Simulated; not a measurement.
# As8Pr4Ag4, PBE: a self-consistent calculation at fixed positions

Program: an electronic-structure code (development build), plane waves with its own PAW datasets. The cell is strained, with displaced atoms. It was generated, and needn't be a real material.

## Input

Lengths are in Å, energies in eV and positions fractional. Keys for the starting density, mixing and convergence are left out.

```yaml
crystal:
  lattice:
    - [21.029234, -0.120538, -0.139506]
    - [-0.022975, 3.907638, -0.03074]
    - [-0.026998, -0.031211, 4.06486]
  atoms:
    - { symbol: As, position: [0.992138, 0.204264, 0.180397] }
    - { symbol: As, position: [0.489241, 0.715358, 0.653813] }
    - { symbol: As, position: [0.504273, 0.250883, 0.319508] }
    - { symbol: As, position: [0.999101, 0.737238, 0.757813] }
    - { symbol: Pr, position: [0.118014, 0.2256, 0.746983] }
    - { symbol: Pr, position: [0.3818, 0.75831, 0.196456] }
    - { symbol: Pr, position: [0.618719, 0.274007, 0.809289] }
    - { symbol: Pr, position: [0.886647, 0.728285, 0.249345] }
    - { symbol: Ag, position: [0.251377, 0.247676, 0.231472] }
    - { symbol: Ag, position: [0.250319, 0.779506, 0.711553] }
    - { symbol: Ag, position: [0.747636, 0.219027, 0.218636] }
    - { symbol: Ag, position: [0.753772, 0.773929, 0.774877] }
    - { symbol: As, position: [0.345807, 0.224128, 0.728839] }
    - { symbol: As, position: [0.157197, 0.740197, 0.204546] }
    - { symbol: As, position: [0.8399, 0.276379, 0.817415] }
    - { symbol: As, position: [0.658828, 0.773209, 0.229592] }
kpoints:
  mp_grid: { grid: [1, 5, 5], shift: [0.5, 0.0, 0.0] }
magnetization:
  spin_polarized: false
scf:
  occupations: { method: fermi_dirac }
  lower_state_search: "off"
hamiltonian:
  pseudopotentials: { kind: paw }
  xc: pbe
basis:
  ecutwfc: 420
```

## Result

- Free energy: -96957.7857 eV per cell, -6059.8616 eV per atom (its zero depends on the PAW datasets)
- Energy extrapolated to zero smearing: -96956.9197 eV per cell
- Valence electrons: 248
- k-points at the start of the run: 13
- Spin: not polarised

Electrons near each atom are the smooth valence density's integral over a sphere (radii in Å: As 1.40, Pr 1.40, Ag 1.40). The spheres may overlap, only waves up to 11 Å⁻¹ are summed, and the values aren't ionic charges.

| Atom | Electrons |
|---|---|
| As 1 | 14.06 |
| As 2 | 14.20 |
| As 3 | 14.19 |
| As 4 | 14.03 |
| Pr 5 | 10.48 |
| Pr 6 | 10.52 |
| Pr 7 | 10.52 |
| Pr 8 | 10.55 |
| Ag 9 | 18.15 |
| Ag 10 | 18.17 |
| Ag 11 | 18.29 |
| Ag 12 | 18.24 |
| As 13 | 14.22 |
| As 14 | 14.20 |
| As 15 | 14.29 |
| As 16 | 14.29 |

Long-wave Fourier components of the smooth valence density, as its integral over the cell times exp(-iG·r), in electrons:

| h k l | d, Å | Re | Im |
|---|---|---|---|
| 1 0 0 | 21.027 | -0.05 | 0.34 |
| 2 0 0 | 10.513 | -33.8 | 3.50 |
| 3 0 0 | 7.009 | 1.02 | -0.79 |
| 4 0 0 | 5.257 | 43.6 | 5.29 |
| 5 0 0 | 4.205 | 1.17 | 2.36 |
| 0 0 1 | 4.064 | 11.0 | -0.84 |
| 1 0 -1 | 4.000 | 15.2 | 9.93 |
| 1 0 1 | 3.980 | 19.9 | 13.8 |
| 0 1 0 | 3.907 | 8.11 | 0.34 |
| 1 -1 0 | 3.849 | 0.42 | -3.21 |
| 1 1 0 | 3.833 | 3.78 | 0.77 |
| 2 0 -1 | 3.808 | 1.83 | -1.96 |
| 2 0 1 | 3.774 | -26.3 | -1.39 |
| 2 -1 0 | 3.676 | -19.2 | -1.92 |

This state isn't known to be the ground state.
